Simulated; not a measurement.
# Ge10Zn2Eu4, PBE: a self-consistent calculation at fixed positions

Program: an electronic-structure code (development build), plane waves with its own PAW datasets. The cell is disordered. It was generated, and needn't be a real material.

## Input

Lengths are in Å, energies in eV and positions fractional. Keys for the starting density, mixing and convergence are left out.

```yaml
crystal:
  lattice:
    - [7.272554, 0.646973, 2.223942]
    - [-1.207218, 7.486987, 1.466274]
    - [-0.321392, -0.670833, 7.117854]
  atoms:
    - { symbol: Ge, position: [0.869185, 0.331412, 0.125258] }
    - { symbol: Ge, position: [0.933854, 0.821568, 0.120851] }
    - { symbol: Zn, position: [0.801928, 0.409145, 0.484787] }
    - { symbol: Zn, position: [0.350505, 0.853416, 0.723423] }
    - { symbol: Ge, position: [0.352873, 0.372166, 0.898095] }
    - { symbol: Ge, position: [0.000642, 0.919638, 0.735485] }
    - { symbol: Ge, position: [0.504848, 0.145713, 0.505366] }
    - { symbol: Ge, position: [0.576819, 0.883631, 0.289954] }
    - { symbol: Ge, position: [0.168793, 0.078495, 0.948495] }
    - { symbol: Ge, position: [0.801741, 0.763646, 0.502123] }
    - { symbol: Ge, position: [0.252639, 0.764735, 0.208039] }
    - { symbol: Ge, position: [0.470461, 0.496119, 0.495312] }
    - { symbol: Eu, position: [0.661206, 0.123711, 0.887525] }
    - { symbol: Eu, position: [0.621244, 0.653432, 0.946645] }
    - { symbol: Eu, position: [0.143988, 0.181231, 0.364721] }
    - { symbol: Eu, position: [0.068479, 0.531715, 0.710032] }
kpoints:
  mp_grid: { grid: [3, 3, 3], shift: [0.5, 0.0, 0.0] }
magnetization:
  spin_polarized: false
scf:
  occupations: { method: fermi_dirac }
  lower_state_search: "off"
hamiltonian:
  pseudopotentials: { kind: paw }
  xc: pbe
basis:
  ecutwfc: 420
```

## Result

- Free energy: -84628.3577 eV per cell, -5289.2724 eV per atom (its zero depends on the PAW datasets)
- Energy extrapolated to zero smearing: -84626.6059 eV per cell
- Valence electrons: 232
- k-points at the start of the run: 14
- Spin: not polarised

Electrons near each atom are the smooth valence density's integral over a sphere (radii in Å: Ge 1.40, Zn 1.40, Eu 1.40). The spheres may overlap, only waves up to 11 Å⁻¹ are summed, and the values aren't ionic charges.

| Atom | Electrons |
|---|---|
| Ge 1 | 12.69 |
| Ge 2 | 12.83 |
| Zn 3 | 11.23 |
| Zn 4 | 11.13 |
| Ge 5 | 12.80 |
| Ge 6 | 12.94 |
| Ge 7 | 12.75 |
| Ge 8 | 12.81 |
| Ge 9 | 12.89 |
| Ge 10 | 12.75 |
| Ge 11 | 12.60 |
| Ge 12 | 12.69 |
| Eu 13 | 14.74 |
| Eu 14 | 14.74 |
| Eu 15 | 14.70 |
| Eu 16 | 14.76 |

Long-wave Fourier components of the smooth valence density, as its integral over the cell times exp(-iG·r), in electrons:

| h k l | d, Å | Re | Im |
|---|---|---|---|
| 0 1 0 | 7.676 | 11.0 | 9.03 |
| 1 0 0 | 7.406 | 0.06 | 3.01 |
| 0 0 1 | 6.906 | 0.32 | 9.67 |
| 1 0 1 | 5.798 | 18.2 | -6.38 |
| 0 1 1 | 5.443 | 13.9 | -4.64 |
| 1 -1 0 | 5.433 | 11.5 | -10.4 |
| 1 1 0 | 5.232 | -3.67 | -5.25 |
| 0 1 -1 | 4.872 | 8.05 | 7.05 |
| 1 1 1 | 4.774 | -8.12 | 0.29 |
| 1 0 -1 | 4.534 | 1.15 | -3.12 |
| 1 -1 1 | 4.491 | 15.3 | 9.90 |
| 1 -1 -1 | 4.079 | -4.23 | 4.44 |
| 0 2 0 | 3.838 | -12.6 | 15.7 |
| 1 1 -1 | 3.749 | 36.5 | -6.60 |

This state isn't known to be the ground state.
